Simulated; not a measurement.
# PdLu, revPBE: a self-consistent calculation at fixed positions

Program: an electronic-structure code (development build), plane waves with its own PAW datasets. The cell matches entry 1523057 of the Crystallography Open Database, at 0.960 times its volume per atom.

## Input

Lengths are in Å, energies in eV and positions fractional. Keys for the starting density, mixing and convergence are left out.

```yaml
crystal:
  lattice:
    - [3.37612213, 0.0, 0.0]
    - [0.0, 3.37612213, 0.0]
    - [0.0, 0.0, 3.37612213]
  atoms:
    - { symbol: Pd, position: [0.5, 0.5, 0.5] }
    - { symbol: Lu, position: [0.0, 0.0, 0.0] }
kpoints:
  mp_grid: { grid: [5, 5, 5], shift: [0.5, 0.5, 0.5] }
magnetization:
  spin_polarized: false
scf:
  occupations: { method: fermi_dirac }
  lower_state_search: "off"
hamiltonian:
  pseudopotentials: { kind: paw }
  xc: revpbe
basis:
  ecutwfc: 420
```

## Result

- Free energy: -21721.4035 eV per cell, -10860.7018 eV per atom (its zero depends on the PAW datasets)
- Energy extrapolated to zero smearing: -21721.4012 eV per cell
- Valence electrons: 43
- k-points at the start of the run: 10
- Spin: not polarised

Electrons near each atom are the smooth valence density's integral over a sphere (radii in Å: Pd 1.40, Lu 1.40). The spheres may overlap, only waves up to 11 Å⁻¹ are summed, and the values aren't ionic charges.

| Atom | Electrons |
|---|---|
| Pd 1 | 17.42 |
| Lu 2 | 22.95 |

Long-wave Fourier components of the smooth valence density, as its integral over the cell times exp(-iG·r), in electrons:

| h k l | d, Å | Re | Im |
|---|---|---|---|
| 0 0 1 | 3.376 | 5.58 | 0.00 |
| 0 1 0 | 3.376 | 5.58 | 0.00 |
| 1 0 0 | 3.376 | 5.58 | 0.00 |
| 0 1 1 | 2.387 | 24.0 | 0.00 |
| 0 1 -1 | 2.387 | 24.0 | 0.00 |
| 1 0 1 | 2.387 | 24.0 | 0.00 |
| 1 0 -1 | 2.387 | 24.0 | 0.00 |
| 1 1 0 | 2.387 | 24.0 | 0.00 |
| 1 -1 0 | 2.387 | 24.0 | 0.00 |
| 1 1 1 | 1.949 | 5.26 | 0.00 |
| 1 1 -1 | 1.949 | 5.26 | 0.00 |
| 1 -1 1 | 1.949 | 5.26 | 0.00 |
| 1 -1 -1 | 1.949 | 5.26 | 0.00 |
| 0 0 2 | 1.688 | 15.7 | 0.00 |

This state isn't known to be the ground state.
